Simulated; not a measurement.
# Ca4Mg8, r2SCAN: a self-consistent calculation at fixed positions

Program: an electronic-structure code (development build), plane waves with its own PAW datasets. The cell is disordered. It was generated, and needn't be a real material.

## Input

Lengths are in Å, energies in eV and positions fractional. Keys for the starting density, mixing and convergence are left out.

```yaml
crystal:
  lattice:
    - [6.197417, -1.187041, -0.099479]
    - [-0.473853, 9.049514, 0.824501]
    - [-0.200518, 0.754062, 6.633021]
  atoms:
    - { symbol: Ca, position: [0.783623, 0.045692, 0.231182] }
    - { symbol: Ca, position: [0.105368, 0.206253, 0.808111] }
    - { symbol: Ca, position: [0.246593, 0.839181, 0.267911] }
    - { symbol: Ca, position: [0.644749, 0.940153, 0.738404] }
    - { symbol: Mg, position: [0.796473, 0.691834, 0.534244] }
    - { symbol: Mg, position: [0.60311, 0.371124, 0.742396] }
    - { symbol: Mg, position: [0.429317, 0.178408, 0.425564] }
    - { symbol: Mg, position: [0.992051, 0.470506, 0.997226] }
    - { symbol: Mg, position: [0.741332, 0.67798, 0.096531] }
    - { symbol: Mg, position: [0.34061, 0.490361, 0.312908] }
    - { symbol: Mg, position: [0.337252, 0.614294, 0.6888] }
    - { symbol: Mg, position: [0.128151, 0.861433, 0.789072] }
kpoints:
  mp_grid: { grid: [3, 2, 3], shift: [0.0, 0.5, 0.0] }
magnetization:
  spin_polarized: false
scf:
  occupations: { method: fermi_dirac }
  lower_state_search: "off"
hamiltonian:
  pseudopotentials: { kind: paw }
  xc: r2scan
basis:
  ecutwfc: 500
```

## Result

- Free energy: -22694.8057 eV per cell, -1891.2338 eV per atom (its zero depends on the PAW datasets)
- Energy extrapolated to zero smearing: -22694.6569 eV per cell
- Valence electrons: 120
- k-points at the start of the run: 9
- Spin: not polarised

Electrons near each atom are the smooth valence density's integral over a sphere (radii in Å: Ca 1.40, Mg 1.40). The spheres may overlap, only waves up to 11 Å⁻¹ are summed, and the values aren't ionic charges.

| Atom | Electrons |
|---|---|
| Ca 1 | 8.37 |
| Ca 2 | 8.39 |
| Ca 3 | 8.39 |
| Ca 4 | 8.47 |
| Mg 5 | 8.88 |
| Mg 6 | 8.82 |
| Mg 7 | 8.84 |
| Mg 8 | 8.85 |
| Mg 9 | 8.84 |
| Mg 10 | 8.82 |
| Mg 11 | 8.89 |
| Mg 12 | 8.90 |

Long-wave Fourier components of the smooth valence density, as its integral over the cell times exp(-iG·r), in electrons:

| h k l | d, Å | Re | Im |
|---|---|---|---|
| 0 1 0 | 8.666 | -5.18 | 12.9 |
| 0 0 1 | 6.537 | -3.13 | 10.3 |
| 1 0 0 | 6.126 | -4.14 | -0.89 |
| 0 1 1 | 5.787 | -1.92 | -1.49 |
| 1 -1 0 | 5.658 | 6.89 | -2.04 |
| 0 1 -1 | 4.791 | -5.49 | 1.16 |
| 1 -1 -1 | 4.619 | -9.56 | 4.65 |
| 1 1 0 | 4.532 | -0.99 | 9.89 |
| 1 0 -1 | 4.512 | 19.2 | 3.35 |
| 1 0 1 | 4.429 | 20.4 | 8.44 |
| 0 2 0 | 4.333 | 0.84 | -2.39 |
| 1 -1 1 | 4.003 | -4.15 | 6.56 |
| 1 -2 0 | 4.001 | -8.71 | -2.75 |
| 0 2 1 | 3.985 | -3.19 | 2.62 |

This state isn't known to be the ground state.
